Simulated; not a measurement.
# Lu6ReSb2, r2SCAN: a self-consistent calculation at fixed positions

Program: an electronic-structure code (development build), plane waves with its own PAW datasets. The cell is a known structure type with other elements put in, at an estimated volume. It was generated, and needn't be a real material.

## Input

Lengths are in Å, energies in eV and positions fractional. Keys for the starting density, mixing and convergence are left out.

```yaml
crystal:
  lattice:
    - [3.943872, 6.830986, 0.0]
    - [-3.943872, 6.830986, 0.0]
    - [0.0, 0.0, 4.237613]
  atoms:
    - { symbol: Lu, position: [0.2407, 0.7593, 0.0] }
    - { symbol: Lu, position: [0.7593, 0.0, 0.0] }
    - { symbol: Lu, position: [0.0, 0.2407, 0.0] }
    - { symbol: Re, position: [0.0, 0.0, 0.5] }
    - { symbol: Lu, position: [0.6041, 0.3959, 0.5] }
    - { symbol: Lu, position: [0.3959, 0.0, 0.5] }
    - { symbol: Lu, position: [0.0, 0.6041, 0.5] }
    - { symbol: Sb, position: [0.3333, 0.3334, 0.0] }
    - { symbol: Sb, position: [0.6667, 0.6666, 0.0] }
kpoints:
  mp_grid: { grid: [3, 3, 4], shift: [0.0, 0.0, 0.0] }
magnetization:
  spin_polarized: false
scf:
  occupations: { method: fermi_dirac }
  lower_state_search: "off"
hamiltonian:
  pseudopotentials: { kind: paw }
  xc: r2scan
basis:
  ecutwfc: 500
```

## Result

- Free energy: -112347.3794 eV per cell, -12483.0422 eV per atom (its zero depends on the PAW datasets)
- Energy extrapolated to zero smearing: -112347.3071 eV per cell
- Valence electrons: 195
- k-points at the start of the run: 12
- Spin: not polarised

Electrons near each atom are the smooth valence density's integral over a sphere (radii in Å: Lu 1.40, Re 1.40, Sb 1.40). The spheres may overlap, only waves up to 11 Å⁻¹ are summed, and the values aren't ionic charges.

| Atom | Electrons |
|---|---|
| Lu 1 | 22.98 |
| Lu 2 | 22.98 |
| Lu 3 | 22.98 |
| Re 4 | 13.68 |
| Lu 5 | 22.78 |
| Lu 6 | 22.78 |
| Lu 7 | 22.78 |
| Sb 8 | 13.33 |
| Sb 9 | 13.33 |

Long-wave Fourier components of the smooth valence density, as its integral over the cell times exp(-iG·r), in electrons:

| h k l | d, Å | Re | Im |
|---|---|---|---|
| 0 1 0 | 6.831 | 12.2 | 0.00 |
| 1 0 0 | 6.831 | 12.3 | 0.00 |
| 1 1 0 | 6.831 | 12.3 | 0.00 |
| 0 0 1 | 4.238 | 11.5 | 0.00 |
| 1 2 0 | 3.944 | -11.1 | -5.83 |
| 1 -1 0 | 3.944 | -11.1 | -5.83 |
| 2 1 0 | 3.944 | -11.1 | 5.83 |
| 0 1 1 | 3.601 | 12.1 | 0.00 |
| 0 1 -1 | 3.601 | 12.1 | 0.00 |
| 1 0 1 | 3.601 | 12.1 | 0.00 |
| 1 0 -1 | 3.601 | 12.1 | 0.00 |
| 1 1 1 | 3.601 | 12.1 | 0.00 |
| 1 1 -1 | 3.601 | 12.1 | 0.00 |
| 0 2 0 | 3.416 | 9.13 | 0.00 |

This state isn't known to be the ground state.
